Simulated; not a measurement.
# Be2K2F7Pb, r2SCAN: a self-consistent calculation at fixed positions

Program: an electronic-structure code (development build), plane waves with its own PAW datasets. The cell is a crystal's, with a point defect. It was generated, and needn't be a real material.

## Input

Lengths are in Å, energies in eV and positions fractional. Keys for the starting density, mixing and convergence are left out.

```yaml
crystal:
  lattice:
    - [5.382951, 0.000282, 0.000149]
    - [-2.691231, 4.663999, -3.7e-05]
    - [-2.691208, 1.554623, 6.744754]
  atoms:
    - { symbol: Be, position: [0.399603, 0.589657, 0.222929] }
    - { symbol: Be, position: [0.601335, 0.39197, 0.786975] }
    - { symbol: K, position: [0.208426, 0.798093, 0.622852] }
    - { symbol: K, position: [0.793705, 0.206795, 0.383752] }
    - { symbol: F, position: [0.316928, 0.655852, 0.987532] }
    - { symbol: F, position: [0.646027, 0.329843, 0.9967] }
    - { symbol: Pb, position: [0.985902, 0.986518, 0.0093] }
    - { symbol: F, position: [0.258166, 0.711757, 0.284499] }
    - { symbol: F, position: [0.279199, 0.267797, 0.290833] }
    - { symbol: F, position: [0.725568, 0.260093, 0.70863] }
    - { symbol: F, position: [0.258818, 0.283218, 0.688607] }
    - { symbol: F, position: [0.723205, 0.74385, 0.700957] }
kpoints:
  mp_grid: { grid: [4, 4, 3], shift: [0.0, 0.0, 0.5] }
magnetization:
  spin_polarized: false
scf:
  occupations: { method: fermi_dirac, width: 0.0197 }
  lower_state_search: "off"
hamiltonian:
  pseudopotentials: { kind: paw }
  xc: r2scan
total_charge: 2
basis:
  ecutwfc: 500
```

## Result

- Free energy: -20883.2639 eV per cell, -1740.2720 eV per atom (its zero depends on the PAW datasets)
- Energy extrapolated to zero smearing: -20883.2537 eV per cell
- Valence electrons: 83
- k-points at the start of the run: 26
- Spin: not polarised

Electrons near each atom are the smooth valence density's integral over a sphere (radii in Å: Be 1.31, K 1.40, F 0.96, Pb 1.40). The spheres may overlap, only waves up to 11 Å⁻¹ are summed, and the values aren't ionic charges.

| Atom | Electrons |
|---|---|
| Be 1 | 5.18 |
| Be 2 | 6.16 |
| K 3 | 7.83 |
| K 4 | 7.82 |
| F 5 | 6.70 |
| F 6 | 6.77 |
| Pb 7 | 11.44 |
| F 8 | 6.75 |
| F 9 | 6.75 |
| F 10 | 6.72 |
| F 11 | 6.66 |
| F 12 | 6.67 |

Long-wave Fourier components of the smooth valence density, as its integral over the cell times exp(-iG·r), in electrons:

| h k l | d, Å | Re | Im |
|---|---|---|---|
| 0 0 1 | 6.745 | 4.99 | 6.49 |
| 0 1 0 | 4.545 | 1.37 | -6.16 |
| 1 0 0 | 4.544 | 1.59 | -6.46 |
| 1 -1 -1 | 4.543 | 2.23 | -5.69 |
| 0 1 1 | 4.236 | -1.06 | 2.61 |
| 1 0 -1 | 4.234 | 11.8 | 3.61 |
| 1 -1 0 | 4.234 | -0.45 | 1.22 |
| 0 1 -1 | 3.429 | 2.46 | 3.06 |
| 1 0 1 | 3.429 | -9.19 | 0.11 |
| 1 -1 -2 | 3.428 | 4.11 | 4.17 |
| 0 0 2 | 3.372 | -4.74 | -4.90 |
| 0 1 2 | 3.057 | 12.4 | 2.75 |
| 1 -1 1 | 3.056 | 11.4 | 3.27 |
| 1 0 -2 | 3.056 | 7.87 | 6.01 |

This state isn't known to be the ground state.
